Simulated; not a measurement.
# Th2C4, PBE: a self-consistent calculation at fixed positions

Program: an electronic-structure code (development build), plane waves with its own PAW datasets. The cell is strained, with displaced atoms. It was generated, and needn't be a real material.

## Input

Lengths are in Å, energies in eV and positions fractional. Keys for the starting density, mixing and convergence are left out.

```yaml
crystal:
  lattice:
    - [3.224003, 2.040476, -0.0645]
    - [3.314359, -2.179632, -0.124617]
    - [1.773384, -0.124068, -6.52311]
  atoms:
    - { symbol: Th, position: [0.209572, 0.805514, 0.75426] }
    - { symbol: Th, position: [0.802462, 0.19678, 0.255411] }
    - { symbol: C, position: [0.393295, 0.173862, 0.921604] }
    - { symbol: C, position: [0.834095, 0.573407, 0.582549] }
    - { symbol: C, position: [0.570377, 0.854483, 0.079887] }
    - { symbol: C, position: [0.175619, 0.412191, 0.417477] }
kpoints:
  mp_grid: { grid: [5, 5, 3], shift: [0.0, 0.0, 0.0] }
magnetization:
  spin_polarized: false
scf:
  occupations: { method: fermi_dirac }
  lower_state_search: "off"
hamiltonian:
  pseudopotentials: { kind: paw }
  xc: pbe
basis:
  ecutwfc: 420
```

## Result

- Free energy: -27470.6802 eV per cell, -4578.4467 eV per atom (its zero depends on the PAW datasets)
- Energy extrapolated to zero smearing: -27470.6271 eV per cell
- Valence electrons: 40
- k-points at the start of the run: 38
- Spin: not polarised

Electrons near each atom are the smooth valence density's integral over a sphere (radii in Å: Th 1.40, C 1.06). The spheres may overlap, only waves up to 11 Å⁻¹ are summed, and the values aren't ionic charges.

| Atom | Electrons |
|---|---|
| Th 1 | 8.75 |
| Th 2 | 8.74 |
| C 3 | 4.06 |
| C 4 | 3.93 |
| C 5 | 4.01 |
| C 6 | 3.96 |

Long-wave Fourier components of the smooth valence density, as the integral over the cell of the density times exp(-iG·r), in electrons:

| h k l | d, Å | Re | Im |
|---|---|---|---|
| 0 0 1 | 6.467 | -0.01 | -0.03 |
| 0 1 0 | 3.552 | 1.42 | -0.52 |
| 1 0 0 | 3.443 | 0.67 | -0.73 |
| 0 1 1 | 3.392 | -1.82 | 0.03 |
| 0 0 2 | 3.234 | -3.74 | 0.53 |
| 1 0 1 | 3.229 | 1.79 | -0.72 |
| 1 1 1 | 3.203 | 0.42 | -0.05 |
| 1 1 0 | 3.128 | -0.31 | -0.55 |
| 0 1 -1 | 2.894 | 11.5 | 0.35 |
| 1 0 -1 | 2.879 | -11.0 | -0.51 |
| 1 1 2 | 2.667 | -13.1 | 0.51 |
| 0 1 2 | 2.650 | 2.28 | -0.27 |
| 1 1 -1 | 2.543 | -0.78 | -0.03 |
| 1 0 2 | 2.538 | 2.41 | 0.04 |

This state isn't known to be the ground state.
